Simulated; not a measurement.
# SrBi2O6, LDA: a self-consistent calculation at fixed positions

Program: an electronic-structure code (development build), plane waves with its own PAW datasets. The cell is strained, with displaced atoms. It was generated, and needn't be a real material.

## Input

Lengths are in Å, energies in eV and positions fractional. Keys for the starting density, mixing and convergence are left out.

```yaml
crystal:
  lattice:
    - [2.634413, 4.648045, -0.1712]
    - [-2.688045, 4.679009, -0.06503]
    - [-0.102326, -0.131449, 5.593746]
  atoms:
    - { symbol: Sr, position: [0.994529, 0.995695, 0.005315] }
    - { symbol: Bi, position: [0.362983, 0.319514, 0.486083] }
    - { symbol: Bi, position: [0.690461, 0.648949, 0.491179] }
    - { symbol: O, position: [0.583576, 0.385117, 0.257486] }
    - { symbol: O, position: [0.013537, 0.625087, 0.274441] }
    - { symbol: O, position: [0.36745, 0.025477, 0.26873] }
    - { symbol: O, position: [0.990338, 0.392832, 0.743364] }
    - { symbol: O, position: [0.368876, 0.625213, 0.732553] }
    - { symbol: O, position: [0.619207, 0.009143, 0.732213] }
kpoints:
  mp_grid: { grid: [4, 4, 3], shift: [0.0, 0.0, 0.5] }
magnetization:
  spin_polarized: false
scf:
  occupations: { method: fermi_dirac }
  lower_state_search: "off"
hamiltonian:
  pseudopotentials: { kind: paw }
  xc: lda
basis:
  ecutwfc: 420
```

## Result

- Free energy: -30943.2161 eV per cell, -3438.1351 eV per atom (its zero depends on the PAW datasets)
- Energy extrapolated to zero smearing: -30943.2156 eV per cell
- Valence electrons: 76
- k-points at the start of the run: 26
- Spin: not polarised

Electrons near each atom are the smooth valence density's integral over a sphere (radii in Å: Sr 1.40, Bi 1.40, O 0.95). The spheres may overlap, only waves up to 11 Å⁻¹ are summed, and the values aren't ionic charges.

| Atom | Electrons |
|---|---|
| Sr 1 | 8.05 |
| Bi 2 | 13.53 |
| Bi 3 | 13.09 |
| O 4 | 5.68 |
| O 5 | 5.64 |
| O 6 | 5.66 |
| O 7 | 5.57 |
| O 8 | 5.54 |
| O 9 | 5.63 |

Long-wave Fourier components of the smooth valence density, as its integral over the cell times exp(-iG·r), in electrons:

| h k l | d, Å | Re | Im |
|---|---|---|---|
| 0 0 1 | 5.585 | -19.3 | -1.80 |
| 1 1 0 | 4.659 | -8.18 | 3.43 |
| 0 1 0 | 4.646 | -9.38 | -1.35 |
| 1 0 0 | 4.594 | -9.33 | 0.36 |
| 1 1 -1 | 3.668 | 13.6 | -1.19 |
| 1 0 -1 | 3.653 | 17.2 | -2.20 |
| 0 1 1 | 3.588 | 13.9 | 0.83 |
| 0 1 -1 | 3.555 | 15.8 | 0.19 |
| 1 1 1 | 3.494 | 16.0 | -0.36 |
| 1 0 1 | 3.452 | 13.0 | 0.25 |
| 0 0 2 | 2.793 | -6.40 | 2.19 |
| 1 2 0 | 2.697 | 6.36 | 1.35 |
| 2 1 0 | 2.667 | 5.84 | -4.13 |
| 1 -1 0 | 2.660 | 6.42 | -4.54 |

This state isn't known to be the ground state.
